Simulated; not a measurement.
# Tl4Hf2Bi6, RPBE: a self-consistent calculation at fixed positions

Program: an electronic-structure code (development build), plane waves with its own PAW datasets. The cell is a known structure type with other elements put in, at an estimated volume. It was generated, and needn't be a real material.

## Input

Lengths are in Å, energies in eV and positions fractional. Keys for the starting density, mixing and convergence are left out.

```yaml
crystal:
  lattice:
    - [8.397499, 0.0, 0.0]
    - [0.0, 3.996906, 0.0]
    - [-1.415528, 0.0, 10.847102]
  atoms:
    - { symbol: Tl, position: [0.06445, 0.25, 0.65805] }
    - { symbol: Tl, position: [0.93555, 0.75, 0.34195] }
    - { symbol: Tl, position: [0.74973, 0.25, 0.00293] }
    - { symbol: Tl, position: [0.25027, 0.75, 0.99707] }
    - { symbol: Hf, position: [0.4096, 0.25, 0.33423] }
    - { symbol: Hf, position: [0.5904, 0.75, 0.66577] }
    - { symbol: Bi, position: [0.13036, 0.25, 0.19044] }
    - { symbol: Bi, position: [0.86964, 0.75, 0.80956] }
    - { symbol: Bi, position: [0.45271, 0.25, 0.78917] }
    - { symbol: Bi, position: [0.54729, 0.75, 0.21083] }
    - { symbol: Bi, position: [0.69076, 0.25, 0.51355] }
    - { symbol: Bi, position: [0.30924, 0.75, 0.48645] }
kpoints:
  mp_grid: { grid: [2, 5, 2], shift: [0.0, 0.0, 0.5] }
magnetization:
  spin_polarized: false
scf:
  occupations: { method: fermi_dirac }
  lower_state_search: "off"
hamiltonian:
  pseudopotentials: { kind: paw }
  xc: rpbe
basis:
  ecutwfc: 420
```

## Result

- Free energy: -151773.1933 eV per cell, -12647.7661 eV per atom (its zero depends on the PAW datasets)
- Energy extrapolated to zero smearing: -151773.0652 eV per cell
- Valence electrons: 194
- k-points at the start of the run: 6
- Spin: not polarised

Electrons near each atom are the smooth valence density's integral over a sphere (radii in Å: Tl 1.40, Hf 1.40, Bi 1.40). The spheres may overlap, only waves up to 11 Å⁻¹ are summed, and the values aren't ionic charges.

| Atom | Electrons |
|---|---|
| Tl 1 | 11.22 |
| Tl 2 | 11.22 |
| Tl 3 | 11.23 |
| Tl 4 | 11.23 |
| Hf 5 | 24.27 |
| Hf 6 | 24.27 |
| Bi 7 | 12.98 |
| Bi 8 | 12.98 |
| Bi 9 | 13.01 |
| Bi 10 | 13.01 |
| Bi 11 | 13.04 |
| Bi 12 | 13.04 |

Long-wave Fourier components of the smooth valence density, as its integral over the cell times exp(-iG·r), in electrons:

| h k l | d, Å | Re | Im |
|---|---|---|---|
| 0 0 1 | 10.847 | -25.1 | 0.00 |
| 1 0 0 | 8.327 | -36.9 | 0.00 |
| 1 0 -1 | 7.061 | 45.5 | 0.00 |
| 1 0 1 | 6.227 | -7.65 | 0.00 |
| 0 0 2 | 5.424 | -24.8 | 0.00 |
| 1 0 -2 | 4.840 | 0.87 | 0.00 |
| 1 0 2 | 4.297 | 19.5 | 0.00 |
| 2 0 0 | 4.163 | 12.3 | 0.00 |
| 2 0 -1 | 4.067 | -28.1 | 0.00 |
| 0 1 1 | 3.750 | -17.9 | 0.00 |
| 0 1 -1 | 3.750 | 17.9 | 0.00 |
| 2 0 1 | 3.729 | -0.16 | 0.00 |
| 0 0 3 | 3.616 | 23.4 | 0.00 |
| 1 1 0 | 3.603 | -12.6 | 0.00 |

This state isn't known to be the ground state.
